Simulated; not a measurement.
# Y2Tl2, PBE: a self-consistent calculation at fixed positions

Program: an electronic-structure code (development build), plane waves with its own PAW datasets. The cell is strained, with displaced atoms. It was generated, and needn't be a real material.

## Input

Lengths are in Å, energies in eV and positions fractional. Keys for the starting density, mixing and convergence are left out.

```yaml
crystal:
  lattice:
    - [7.354793, 0.016557, -0.060411]
    - [0.008279, 3.695425, 0.011747]
    - [-0.030206, 0.011747, 3.637326]
  atoms:
    - { symbol: "Y", position: [0.273587, 0.49328, 0.626644] }
    - { symbol: "Y", position: [0.730213, 0.523808, 0.588694] }
    - { symbol: Tl, position: [0.005452, 0.941219, 0.979848] }
    - { symbol: Tl, position: [0.468486, 0.985392, 0.967818] }
kpoints:
  mp_grid: { grid: [3, 5, 5], shift: [0.0, 0.0, 0.0] }
magnetization:
  spin_polarized: false
scf:
  occupations: { method: fermi_dirac, width: 0.1233 }
  lower_state_search: "off"
hamiltonian:
  pseudopotentials: { kind: paw }
  xc: pbe
basis:
  ecutwfc: 420
```

## Result

- Free energy: -30585.2226 eV per cell, -7646.3057 eV per atom (its zero depends on the PAW datasets)
- Energy extrapolated to zero smearing: -30585.1617 eV per cell
- Valence electrons: 48
- k-points at the start of the run: 38
- Spin: not polarised

Electrons near each atom are the smooth valence density's integral over a sphere (radii in Å: Y 1.40, Tl 1.40). The spheres may overlap, only waves up to 11 Å⁻¹ are summed, and the values aren't ionic charges.

| Atom | Electrons |
|---|---|
| Y 1 | 9.16 |
| Y 2 | 8.94 |
| Tl 3 | 11.46 |
| Tl 4 | 11.68 |

Long-wave Fourier components of the smooth valence density, as its integral over the cell times exp(-iG·r), in electrons:

| h k l | d, Å | Re | Im |
|---|---|---|---|
| 1 0 0 | 7.354 | -2.36 | -2.66 |
| 0 1 0 | 3.695 | 3.33 | 4.54 |
| 2 0 0 | 3.677 | 3.69 | 3.00 |
| 0 0 1 | 3.637 | 6.55 | 10.8 |
| 1 1 0 | 3.308 | 0.38 | 0.36 |
| 1 -1 0 | 3.296 | 2.14 | -3.64 |
| 1 0 -1 | 3.282 | 0.01 | -1.00 |
| 1 0 1 | 3.239 | 2.83 | -4.06 |
| 2 1 0 | 2.612 | 19.2 | 3.79 |
| 2 0 -1 | 2.607 | 18.2 | 5.24 |
| 2 -1 0 | 2.601 | 18.8 | -0.47 |
| 0 1 1 | 2.600 | 17.1 | -1.37 |
| 0 1 -1 | 2.584 | 18.1 | 5.66 |
| 2 0 1 | 2.565 | 16.4 | -1.54 |

This state isn't known to be the ground state.
